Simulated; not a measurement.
# Tl4Yb2H2, PBE: a self-consistent calculation at fixed positions

Program: an electronic-structure code (development build), plane waves with its own PAW datasets. The cell is a known structure type with other elements put in, at an estimated volume. It was generated, and needn't be a real material.

## Input

Lengths are in Å, energies in eV and positions fractional. Keys for the starting density, mixing and convergence are left out.

```yaml
crystal:
  lattice:
    - [7.389916, 0.0, 0.0]
    - [0.0, 4.506967, 0.0]
    - [-1.776727, 0.0, 5.073523]
  atoms:
    - { symbol: Tl, position: [0.571, 0.75, 0.755] }
    - { symbol: Tl, position: [0.429, 0.25, 0.245] }
    - { symbol: Yb, position: [0.1918, 0.75, 0.331] }
    - { symbol: Yb, position: [0.8082, 0.25, 0.669] }
    - { symbol: Tl, position: [0.058, 0.75, 0.771] }
    - { symbol: Tl, position: [0.942, 0.25, 0.229] }
    - { symbol: H, position: [0.582, 0.75, 0.988] }
    - { symbol: H, position: [0.418, 0.25, 0.012] }
kpoints:
  mp_grid: { grid: [3, 4, 4], shift: [0.0, 0.5, 0.5] }
magnetization:
  spin_polarized: false
scf:
  occupations: { method: gaussian, width: 0.0103 }
  lower_state_search: "off"
hamiltonian:
  pseudopotentials: { kind: paw }
  xc: pbe
basis:
  ecutwfc: 420
```

## Result

- Free energy: -73386.5577 eV per cell, -9173.3197 eV per atom (its zero depends on the PAW datasets)
- Energy extrapolated to zero smearing: -73386.5573 eV per cell
- Valence electrons: 102
- k-points at the start of the run: 12
- Spin: not polarised

Electrons near each atom are the smooth valence density's integral over a sphere (radii in Å: Tl 1.40, Yb 1.40, H 0.66). The spheres may overlap, only waves up to 11 Å⁻¹ are summed, and the values aren't ionic charges.

| Atom | Electrons |
|---|---|
| Tl 1 | 11.87 |
| Tl 2 | 11.87 |
| Yb 3 | 22.28 |
| Yb 4 | 22.28 |
| Tl 5 | 11.50 |
| Tl 6 | 11.50 |
| H 7 | 1.09 |
| H 8 | 1.09 |

Long-wave Fourier components of the smooth valence density, as its integral over the cell times exp(-iG·r), in electrons:

| h k l | d, Å | Re | Im |
|---|---|---|---|
| 1 0 0 | 6.975 | 14.9 | 0.00 |
| 0 0 1 | 5.074 | -15.0 | 0.00 |
| 1 0 -1 | 4.955 | 28.2 | 0.00 |
| 1 1 0 | 3.785 | 32.4 | 0.00 |
| 1 -1 0 | 3.785 | -32.4 | 0.00 |
| 1 0 1 | 3.579 | -36.7 | 0.00 |
| 2 0 0 | 3.487 | -3.79 | 0.00 |
| 2 0 -1 | 3.456 | 13.3 | 0.00 |
| 0 1 1 | 3.369 | -0.21 | 0.00 |
| 0 1 -1 | 3.369 | 0.21 | 0.00 |
| 1 1 -1 | 3.334 | -26.5 | 0.00 |
| 1 -1 -1 | 3.334 | 26.5 | 0.00 |
| 1 1 1 | 2.803 | -4.97 | 0.00 |
| 1 -1 1 | 2.803 | 4.97 | 0.00 |

This state isn't known to be the ground state.
